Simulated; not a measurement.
# Li2As2S6, a composed functional: a self-consistent calculation at fixed positions

Program: an electronic-structure code (development build), plane waves with its own PAW datasets. The cell is a known structure type with other elements put in, at an estimated volume. It was generated, and needn't be a real material.

## Input

Lengths are in Å, energies in eV and positions fractional. Keys for the starting density, mixing and convergence are left out.

```yaml
crystal:
  lattice:
    - [5.67372, 3.576573, 0.0]
    - [5.67372, -3.576573, 0.0]
    - [3.874959, 0.0, -5.418138]
  atoms:
    - { symbol: Li, position: [0.2407, 0.7593, 0.0] }
    - { symbol: Li, position: [0.7593, 0.2407, 0.0] }
    - { symbol: As, position: [0.1539, 0.1539, 0.4194] }
    - { symbol: As, position: [0.8461, 0.8461, 0.5806] }
    - { symbol: S, position: [0.7788, 0.2212, 0.5] }
    - { symbol: S, position: [0.2212, 0.7788, 0.5] }
    - { symbol: S, position: [0.1978, 0.1978, 0.6739] }
    - { symbol: S, position: [0.8022, 0.8022, 0.3261] }
    - { symbol: S, position: [0.3192, 0.3192, 0.0615] }
    - { symbol: S, position: [0.6808, 0.6808, 0.9385] }
kpoints:
  mp_grid: { grid: [2, 2, 2], shift: [0, 0, 0] }
magnetization:
  spin_polarized: false
scf:
  occupations: { method: fermi_dirac }
hamiltonian:
  pseudopotentials: { kind: paw }
  xc:
    exchange: pbe
    correlation: pbe
    exx: { coeff: 0.151, omega: 0.233 }
total_charge: -1
basis:
  ecutwfc: 420
```

## Result

The hybrid ran on the mesh above. Its free energy and density were then corrected to a 3×3×4 mesh, by adding the change that a PBE run showed between the two meshes.

- Free energy: -15533.9759 eV per cell, -1553.3976 eV per atom (its zero depends on the PAW datasets)
- Valence electrons: 73
- k-points at the start of the run: 6
- Spin: not polarised

Electrons near each atom are the smooth valence density's integral over a sphere (radii in Å: Li 1.40, As 1.40, S 1.32). The spheres may overlap, only waves up to 11 Å⁻¹ are summed, and the values aren't ionic charges.

| Atom | Electrons |
|---|---|
| Li 1 | 2.54 |
| Li 2 | 2.54 |
| As 3 | 15.15 |
| As 4 | 15.15 |
| S 5 | 5.58 |
| S 6 | 5.58 |
| S 7 | 5.56 |
| S 8 | 5.56 |
| S 9 | 5.60 |
| S 10 | 5.60 |

Long-wave Fourier components of the smooth valence density, as its integral over the cell times exp(-iG·r), in electrons:

| h k l | d, Å | Re | Im |
|---|---|---|---|
| 0 1 0 | 5.654 | 15.8 | 0.00 |
| 1 0 0 | 5.654 | 15.8 | 0.00 |
| 0 0 1 | 5.418 | -22.7 | 0.00 |
| 1 1 1 | 5.385 | -2.67 | 0.00 |
| 0 1 1 | 4.875 | -24.0 | 0.00 |
| 1 0 1 | 4.875 | -24.0 | 0.00 |
| 1 1 0 | 4.615 | -8.11 | 0.00 |
| 1 -1 0 | 3.577 | 25.3 | 0.00 |
| 0 1 -1 | 3.359 | -9.51 | 0.00 |
| 1 0 -1 | 3.359 | -9.51 | 0.00 |
| 1 2 1 | 3.343 | 20.2 | 0.00 |
| 2 1 1 | 3.343 | 20.2 | 0.00 |
| 1 1 2 | 3.330 | 23.0 | 0.00 |
| 1 -1 1 | 2.985 | -13.7 | 0.00 |

This state isn't known to be the ground state.
